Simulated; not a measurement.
# P4Ta2Na2F2, PBE: a self-consistent calculation at fixed positions

Program: an electronic-structure code (development build), plane waves with its own PAW datasets. The cell is a stack of two films. It was generated, and needn't be a real material.

## Input

Lengths are in Å, energies in eV and positions fractional. Keys for the starting density, mixing and convergence are left out.

```yaml
crystal:
  lattice:
    - [3.907134, 0.050774, -0.062362]
    - [-0.5957, -3.042051, -0.016495]
    - [-0.191804, 0.097633, 11.978776]
  atoms:
    - { symbol: P, position: [0.577803, 0.145136, 0.081935] }
    - { symbol: P, position: [0.071294, 0.891303, 0.110296] }
    - { symbol: P, position: [0.045063, 0.867487, 0.46241] }
    - { symbol: P, position: [0.466897, 0.608277, 0.339407] }
    - { symbol: Ta, position: [0.61283, 0.175334, 0.521699] }
    - { symbol: Ta, position: [0.900607, 0.302514, 0.268901] }
    - { symbol: Na, position: [0.961108, 0.93848, 0.710386] }
    - { symbol: Na, position: [0.455537, 0.465572, 0.882126] }
    - { symbol: F, position: [0.457387, 0.461671, 0.711066] }
    - { symbol: F, position: [0.95185, 0.954196, 0.881649] }
kpoints:
  mp_grid: { grid: [5, 6, 2], shift: [0.5, 0.5, 0.5] }
magnetization:
  spin_polarized: false
scf:
  occupations: { method: fermi_dirac }
  lower_state_search: "off"
hamiltonian:
  pseudopotentials: { kind: paw }
  xc: pbe
basis:
  ecutwfc: 420
```

## Result

- Free energy: -27478.0927 eV per cell, -2747.8093 eV per atom (its zero depends on the PAW datasets)
- Energy extrapolated to zero smearing: -27478.0155 eV per cell
- Valence electrons: 78
- k-points at the start of the run: 30
- Spin: not polarised

Electrons near each atom are the smooth valence density's integral over a sphere (radii in Å: P 1.39, Ta 1.40, Na 1.40, F 0.96). The spheres may overlap, only waves up to 11 Å⁻¹ are summed, and the values aren't ionic charges.

| Atom | Electrons |
|---|---|
| P 1 | 5.00 |
| P 2 | 5.09 |
| P 3 | 5.31 |
| P 4 | 5.21 |
| Ta 5 | 11.61 |
| Ta 6 | 11.70 |
| Na 7 | 8.63 |
| Na 8 | 8.58 |
| F 9 | 6.70 |
| F 10 | 6.71 |

Long-wave Fourier components of the smooth valence density, as its integral over the cell times exp(-iG·r), in electrons:

| h k l | d, Å | Re | Im |
|---|---|---|---|
| 0 0 1 | 11.973 | -5.36 | 4.75 |
| 0 0 2 | 5.986 | -7.23 | 5.66 |
| 0 0 3 | 3.991 | -4.92 | 4.97 |
| 1 0 0 | 3.823 | 0.55 | 9.14 |
| 1 0 -1 | 3.679 | -0.43 | 0.94 |
| 1 0 1 | 3.606 | 6.01 | -10.3 |
| 1 0 -2 | 3.274 | -11.1 | 0.45 |
| 1 0 2 | 3.172 | -8.81 | 0.20 |
| 0 1 0 | 3.034 | 2.79 | -8.73 |
| 0 0 4 | 2.993 | 3.93 | 3.72 |
| 0 1 -1 | 2.953 | 3.09 | 1.98 |
| 0 1 1 | 2.929 | -7.73 | 5.97 |
| 1 0 -3 | 2.810 | 8.83 | -2.47 |
| 0 1 -2 | 2.725 | 6.44 | 4.64 |

This state isn't known to be the ground state.
